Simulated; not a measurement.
# Cu3SbS4, PBE: a self-consistent calculation at fixed positions

Program: an electronic-structure code (development build), plane waves with its own PAW datasets. The cell is a known structure type with other elements put in, at an estimated volume. It was generated, and needn't be a real material.

## Input

Lengths are in Å, energies in eV and positions fractional. Keys for the starting density, mixing and convergence are left out.

```yaml
crystal:
  lattice:
    - [0.0, 5.402373, 0.0]
    - [5.402373, 0.0, 0.0]
    - [2.701187, 2.701187, -5.382428]
  atoms:
    - { symbol: Cu, position: [0.5, 0.5, 0.0] }
    - { symbol: Sb, position: [0.0, 0.0, 0.0] }
    - { symbol: S, position: [0.61081, 0.61081, 0.26258] }
    - { symbol: S, position: [0.38919, 0.87339, 0.73742] }
    - { symbol: S, position: [0.12661, 0.12661, 0.26258] }
    - { symbol: S, position: [0.87339, 0.38919, 0.73742] }
    - { symbol: Cu, position: [0.75, 0.25, 0.5] }
    - { symbol: Cu, position: [0.25, 0.75, 0.5] }
kpoints:
  mp_grid: { grid: [4, 4, 4], shift: [0.0, 0.0, 0.5] }
magnetization:
  spin_polarized: false
scf:
  occupations: { method: fermi_dirac, width: 0.0166 }
  lower_state_search: "off"
hamiltonian:
  pseudopotentials: { kind: paw }
  xc: pbe
basis:
  ecutwfc: 420
```

## Result

- Free energy: -29970.0594 eV per cell, -3746.2574 eV per atom (its zero depends on the PAW datasets)
- Energy extrapolated to zero smearing: -29970.0586 eV per cell
- Valence electrons: 96
- k-points at the start of the run: 11
- Spin: not polarised

Electrons near each atom are the smooth valence density's integral over a sphere (radii in Å: Cu 1.40, Sb 1.40, S 1.32). The spheres may overlap, only waves up to 11 Å⁻¹ are summed, and the values aren't ionic charges.

| Atom | Electrons |
|---|---|
| Cu 1 | 18.70 |
| Sb 2 | 13.21 |
| S 3 | 5.44 |
| S 4 | 5.44 |
| S 5 | 5.44 |
| S 6 | 5.44 |
| Cu 7 | 18.79 |
| Cu 8 | 18.79 |

Long-wave Fourier components of the smooth valence density, as its integral over the cell times exp(-iG·r), in electrons:

| h k l | d, Å | Re | Im |
|---|---|---|---|
| 0 0 1 | 5.382 | -6.54 | 0.00 |
| 0 1 0 | 4.828 | -5.85 | 0.00 |
| 0 1 1 | 4.828 | -5.85 | 0.00 |
| 1 0 0 | 4.828 | -5.85 | 0.00 |
| 1 0 1 | 4.828 | -5.85 | 0.00 |
| 1 1 1 | 3.820 | -5.64 | 0.00 |
| 1 -1 0 | 3.820 | -5.64 | 0.00 |
| 1 1 0 | 3.115 | 53.5 | -11.1 |
| 1 1 2 | 3.115 | 53.5 | 11.1 |
| 1 -1 1 | 3.115 | 53.5 | -11.1 |
| 1 -1 -1 | 3.115 | 53.5 | 11.1 |
| 0 1 2 | 2.989 | -5.48 | 0.00 |
| 0 1 -1 | 2.989 | -5.48 | 0.00 |
| 1 0 2 | 2.989 | -5.48 | 0.00 |

This state isn't known to be the ground state.
